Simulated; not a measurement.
# Al10Si6, LDA: a self-consistent calculation at fixed positions

Program: an electronic-structure code (development build), plane waves with its own PAW datasets. The cell is a known structure type with other elements put in, at an estimated volume. It was generated, and needn't be a real material.

## Input

Lengths are in Å, energies in eV and positions fractional. Keys for the starting density, mixing and convergence are left out.

```yaml
crystal:
  lattice:
    - [3.591077, 6.219927, 0.0]
    - [-3.591077, 6.219927, 0.0]
    - [0.0, 0.0, 5.384466]
  atoms:
    - { symbol: Al, position: [0.3333, 0.3334, 0.0] }
    - { symbol: Al, position: [0.6666, 0.6667, 0.5] }
    - { symbol: Al, position: [0.6667, 0.6666, 0.0] }
    - { symbol: Al, position: [0.3334, 0.3333, 0.5] }
    - { symbol: Si, position: [0.61, 0.39, 0.25] }
    - { symbol: Si, position: [0.61, 0.0, 0.75] }
    - { symbol: Si, position: [0.0, 0.61, 0.25] }
    - { symbol: Si, position: [0.39, 0.61, 0.75] }
    - { symbol: Si, position: [0.39, 0.0, 0.25] }
    - { symbol: Si, position: [0.0, 0.39, 0.75] }
    - { symbol: Al, position: [0.24, 0.76, 0.25] }
    - { symbol: Al, position: [0.24, 0.0, 0.75] }
    - { symbol: Al, position: [0.0, 0.24, 0.25] }
    - { symbol: Al, position: [0.76, 0.24, 0.75] }
    - { symbol: Al, position: [0.76, 0.0, 0.25] }
    - { symbol: Al, position: [0.0, 0.76, 0.75] }
kpoints:
  mp_grid: { grid: [3, 3, 4], shift: [0.0, 0.0, 0.5] }
magnetization:
  spin_polarized: false
scf:
  occupations: { method: methfessel_paxton, width: 0.1049 }
  lower_state_search: "off"
hamiltonian:
  pseudopotentials: { kind: paw }
  xc: lda
basis:
  ecutwfc: 420
```

## Result

- Free energy: -8777.8491 eV per cell, -548.6156 eV per atom (its zero depends on the PAW datasets)
- Energy extrapolated to zero smearing: -8777.8498 eV per cell
- Valence electrons: 54
- k-points at the start of the run: 12
- Spin: not polarised

Electrons near each atom are the smooth valence density's integral over a sphere (radii in Å: Al 1.40, Si 1.40). The spheres may overlap, only waves up to 11 Å⁻¹ are summed, and the values aren't ionic charges.

| Atom | Electrons |
|---|---|
| Al 1 | 2.42 |
| Al 2 | 2.42 |
| Al 3 | 2.42 |
| Al 4 | 2.42 |
| Si 5 | 3.63 |
| Si 6 | 3.63 |
| Si 7 | 3.63 |
| Si 8 | 3.63 |
| Si 9 | 3.63 |
| Si 10 | 3.63 |
| Al 11 | 2.22 |
| Al 12 | 2.22 |
| Al 13 | 2.22 |
| Al 14 | 2.22 |
| Al 15 | 2.22 |
| Al 16 | 2.22 |

Long-wave Fourier components of the smooth valence density, as its integral over the cell times exp(-iG·r), in electrons:

| h k l | d, Å | Re | Im |
|---|---|---|---|
| 0 1 0 | 6.220 | -2.78 | 0.00 |
| 1 0 0 | 6.220 | -2.78 | 0.00 |
| 1 1 0 | 6.220 | -2.78 | 0.00 |
| 1 -1 0 | 3.591 | -2.36 | 0.00 |
| 1 2 0 | 3.591 | -2.36 | 0.00 |
| 2 1 0 | 3.591 | -2.36 | 0.00 |
| 0 2 0 | 3.110 | 0.88 | 0.00 |
| 2 0 0 | 3.110 | 0.88 | 0.00 |
| 2 2 0 | 3.110 | 0.88 | 0.00 |
| 1 -1 1 | 2.988 | -3.14 | 0.00 |
| 1 -1 -1 | 2.988 | 3.14 | 0.00 |
| 1 2 1 | 2.988 | -3.14 | 0.00 |
| 1 2 -1 | 2.988 | 3.14 | 0.00 |
| 2 1 1 | 2.988 | 3.14 | 0.00 |

This state isn't known to be the ground state.
